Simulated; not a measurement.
# Fe5Pr, a composed functional: a self-consistent calculation at fixed positions

Program: an electronic-structure code (development build), plane waves with its own PAW datasets. The cell is a known structure type with other elements put in, then strained and with its atoms displaced. It was generated, and needn't be a real material.

## Input

Lengths are in Å, energies in eV and positions fractional. Keys for the starting density, mixing and convergence are left out.

```yaml
crystal:
  lattice:
    - [5.067906, -0.076322, 0.02122]
    - [-2.60005, 4.234083, -0.129657]
    - [0.01679, -0.108768, 3.902869]
  atoms:
    - { symbol: Fe, position: [0.333965, 0.676803, 0.962372] }
    - { symbol: Fe, position: [0.678116, 0.341149, 0.040489] }
    - { symbol: Fe, position: [0.532882, 0.991246, 0.489257] }
    - { symbol: Fe, position: [0.529388, 0.520931, 0.488385] }
    - { symbol: Fe, position: [0.03365, 0.527932, 0.488949] }
    - { symbol: Pr, position: [0.018948, 0.001983, 0.036806] }
kpoints:
  mp_grid: { grid: [4, 4, 5], shift: [0.0, 0.5, 0.0] }
magnetization:
  spin_polarized: false
scf:
  occupations: { method: fermi_dirac, width: 0.0124 }
  lower_state_search: "off"
hamiltonian:
  pseudopotentials: { kind: paw }
  xc: { exchange: { slater: 0.11, b88: 0.89 }, correlation: pbe }
basis:
  ecutwfc: 420
```

## Result

- Free energy: -29314.4333 eV per cell, -4885.7389 eV per atom (its zero depends on the PAW datasets)
- Energy extrapolated to zero smearing: -29314.4286 eV per cell
- Valence electrons: 93
- k-points at the start of the run: 40
- Spin: not polarised

Electrons near each atom are the smooth valence density's integral over a sphere (radii in Å: Fe 1.40, Pr 1.40). The spheres may overlap, only waves up to 11 Å⁻¹ are summed, and the values aren't ionic charges.

| Atom | Electrons |
|---|---|
| Fe 1 | 16.18 |
| Fe 2 | 16.11 |
| Fe 3 | 16.17 |
| Fe 4 | 16.10 |
| Fe 5 | 16.18 |
| Pr 6 | 10.59 |

Long-wave Fourier components of the smooth valence density, as its integral over the cell times exp(-iG·r), in electrons:

| h k l | d, Å | Re | Im |
|---|---|---|---|
| 1 -1 0 | 4.395 | -19.1 | 2.10 |
| 1 0 0 | 4.278 | -17.5 | 1.88 |
| 0 1 0 | 4.189 | -18.0 | 5.47 |
| 0 0 1 | 3.898 | -6.20 | -4.74 |
| 1 -1 1 | 2.969 | -0.18 | -4.04 |
| 0 1 -1 | 2.937 | 9.99 | -3.45 |
| 1 0 -1 | 2.914 | 1.07 | -1.76 |
| 1 -1 -1 | 2.866 | 8.75 | -2.94 |
| 1 0 1 | 2.849 | 10.5 | -2.72 |
| 0 1 1 | 2.777 | 0.62 | -3.34 |
| 2 -1 0 | 2.533 | 13.7 | -0.99 |
| 1 -2 0 | 2.478 | 14.3 | 4.91 |
| 1 1 0 | 2.415 | 13.8 | -0.22 |
| 2 -2 0 | 2.197 | 21.2 | -7.11 |

This state isn't known to be the ground state.
